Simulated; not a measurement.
# Se2Cu3Cl2O6, r2SCAN: a self-consistent calculation at fixed positions

Program: an electronic-structure code (development build), plane waves with its own PAW datasets. The cell matches entry 2015726 of the Crystallography Open Database, at 0.980 times its volume per atom.

## Input

Lengths are in Å, energies in eV and positions fractional. Keys for the starting density, mixing and convergence are left out.

```yaml
crystal:
  lattice:
    - [4.43656379, 3.08726396, 0.0]
    - [4.43656379, -3.08726396, 0.0]
    - [2.60493484, 0.0, -7.06553562]
  atoms:
    - { symbol: Se, position: [0.84244, 0.84244, 0.73715] }
    - { symbol: Se, position: [0.15756, 0.15756, 0.26285] }
    - { symbol: Cu, position: [0.0, 0.0, 0.0] }
    - { symbol: Cu, position: [0.43034, 0.43034, 0.82039] }
    - { symbol: Cu, position: [0.56966, 0.56966, 0.17961] }
    - { symbol: Cl, position: [0.28908, 0.28908, 0.62983] }
    - { symbol: Cl, position: [0.71092, 0.71092, 0.37017] }
    - { symbol: O, position: [0.72895, 0.11095, 0.8494] }
    - { symbol: O, position: [0.88905, 0.27105, 0.1506] }
    - { symbol: O, position: [0.27105, 0.88905, 0.1506] }
    - { symbol: O, position: [0.11095, 0.72895, 0.8494] }
    - { symbol: O, position: [0.3508, 0.3508, 0.1343] }
    - { symbol: O, position: [0.6492, 0.6492, 0.8657] }
kpoints:
  mp_grid: { grid: [4, 4, 3], shift: [0.0, 0.0, 0.0] }
magnetization:
  spin_polarized: false
scf:
  occupations: { method: fermi_dirac, width: 0.0193 }
  lower_state_search: "off"
hamiltonian:
  pseudopotentials: { kind: paw }
  xc: r2scan
basis:
  ecutwfc: 500
```

## Result

- Free energy: -36422.3501 eV per cell, -2801.7192 eV per atom (its zero depends on the PAW datasets)
- Energy extrapolated to zero smearing: -36422.3437 eV per cell
- Valence electrons: 139
- k-points at the start of the run: 17
- Spin: not polarised

Electrons near each atom are the smooth valence density's integral over a sphere (radii in Å: Se 1.40, Cu 1.40, Cl 1.28, O 0.95). The spheres may overlap, only waves up to 11 Å⁻¹ are summed, and the values aren't ionic charges.

| Atom | Electrons |
|---|---|
| Se 1 | 16.77 |
| Se 2 | 16.77 |
| Cu 3 | 19.06 |
| Cu 4 | 18.87 |
| Cu 5 | 18.87 |
| Cl 6 | 6.23 |
| Cl 7 | 6.23 |
| O 8 | 5.81 |
| O 9 | 5.81 |
| O 10 | 5.81 |
| O 11 | 5.81 |
| O 12 | 5.84 |
| O 13 | 5.84 |

Long-wave Fourier components of the smooth valence density, as its integral over the cell times exp(-iG·r), in electrons:

| h k l | d, Å | Re | Im |
|---|---|---|---|
| 0 0 1 | 7.066 | 43.2 | 0.00 |
| 0 1 0 | 4.959 | -1.36 | 0.00 |
| 1 0 0 | 4.959 | -1.36 | 0.00 |
| 0 1 1 | 4.521 | -6.72 | 0.00 |
| 1 0 1 | 4.521 | -6.72 | 0.00 |
| 1 1 1 | 4.295 | -19.4 | 0.00 |
| 1 1 0 | 4.163 | 26.2 | 0.00 |
| 0 1 -1 | 3.715 | 13.9 | 0.00 |
| 1 0 -1 | 3.715 | 13.9 | 0.00 |
| 0 0 2 | 3.533 | -34.7 | 0.00 |
| 1 1 2 | 3.319 | -7.59 | 0.00 |
| 0 1 2 | 3.207 | 13.9 | 0.00 |
| 1 0 2 | 3.207 | 13.9 | 0.00 |
| 1 1 -1 | 3.143 | 80.5 | 0.00 |

This state isn't known to be the ground state.
